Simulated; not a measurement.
# O3Sn2V2, BLYP with spin-orbit coupling: a self-consistent calculation at fixed positions

Program: an electronic-structure code (development build), plane waves with its own PAW datasets. The cell is a known structure type with other elements put in, then strained and with its atoms displaced. It was generated, and needn't be a real material.

## Input

Lengths are in Å, energies in eV and positions fractional. Keys for the starting density, mixing and convergence are left out.

```yaml
crystal:
  lattice:
    - [2.591405, 4.55487, -0.025111]
    - [-2.629153, 4.576664, 0.040568]
    - [-0.041739, -3.036461, 4.291129]
  atoms:
    - { symbol: O, position: [0.018288, 0.976777, 0.497989] }
    - { symbol: O, position: [0.50886, 0.996772, 0.510713] }
    - { symbol: O, position: [0.99112, 0.495759, 0.493432] }
    - { symbol: Sn, position: [0.237919, 0.235247, 0.712845] }
    - { symbol: Sn, position: [0.768566, 0.770603, 0.29849] }
    - { symbol: V, position: [0.991052, 0.995896, 0.977016], spin: 2, spin_axis: [-0.00794, -0.57761, 0.81628] }
    - { symbol: V, position: [0.49671, 0.506196, 0.501885], spin: -2, spin_axis: [-0.00794, -0.57761, 0.81628] }
kpoints:
  mp_grid: { grid: [4, 4, 4], shift: [0.0, 0.5, 0.5] }
magnetization:
  noncollinear: true
  spin_orbit: true
scf:
  occupations: { method: fermi_dirac }
hamiltonian:
  pseudopotentials: { kind: paw_fr }
  xc: blyp
basis:
  ecutwfc: 420
```

## Result

- Free energy: -19618.5936 eV per cell, -2802.6562 eV per atom (its zero depends on the PAW datasets)
- Energy extrapolated to zero smearing: -19618.5086 eV per cell
- Valence electrons: 72
- k-points at the start of the run: 64
- Spin: spinor wavefunctions
- Total spin moment of the cell: about (0.0, 0.0, 0.1) μB

Electrons near each atom are the smooth valence density's integral over a sphere (radii in Å: O 0.95, Sn 1.40, V 1.40). The spheres may overlap, only waves up to 11 Å⁻¹ are summed, and the values aren't ionic charges. The spin moments are the program's own, under a smooth weight round each atom that overlaps its neighbours', so an atom can show some of a neighbour's spin and they needn't add up to the total.

| Atom | Electrons | Spin moment (x, y, z), μB |
|---|---|---|
| O 1 | 6.10 | 0.00, 0.00, 0.00 |
| O 2 | 6.06 | 0.00, 0.00, 0.01 |
| O 3 | 6.08 | 0.00, 0.00, 0.00 |
| Sn 4 | 13.93 | 0.00, 0.00, 0.01 |
| Sn 5 | 14.29 | 0.00, 0.00, 0.01 |
| V 6 | 11.82 | 0.04, -0.24, 2.75 |
| V 7 | 11.80 | -0.05, 0.25, -2.69 |

Long-wave Fourier components of the smooth valence density, as its integral over the cell times exp(-iG·r), in electrons:

| h k l | d, Å | Re | Im |
|---|---|---|---|
| 0 1 0 | 4.320 | 7.36 | 1.35 |
| 1 1 -1 | 4.299 | 6.36 | -0.30 |
| 0 0 1 | 4.295 | -20.9 | 1.87 |
| 1 0 0 | 4.235 | 7.00 | 0.32 |
| 1 0 -1 | 3.733 | -4.69 | -0.21 |
| 1 1 0 | 3.731 | -4.58 | 1.25 |
| 0 1 -1 | 3.675 | -4.68 | -2.88 |
| 0 1 1 | 2.658 | 24.7 | -0.02 |
| 1 2 -1 | 2.639 | 25.8 | -1.69 |
| 1 1 -2 | 2.628 | 24.6 | -1.49 |
| 2 1 -1 | 2.620 | 25.6 | 0.63 |
| 1 -1 0 | 2.610 | 25.4 | -0.18 |
| 1 0 1 | 2.598 | 24.2 | 0.39 |
| 1 2 0 | 2.264 | -0.21 | 2.44 |

This state isn't known to be the ground state.
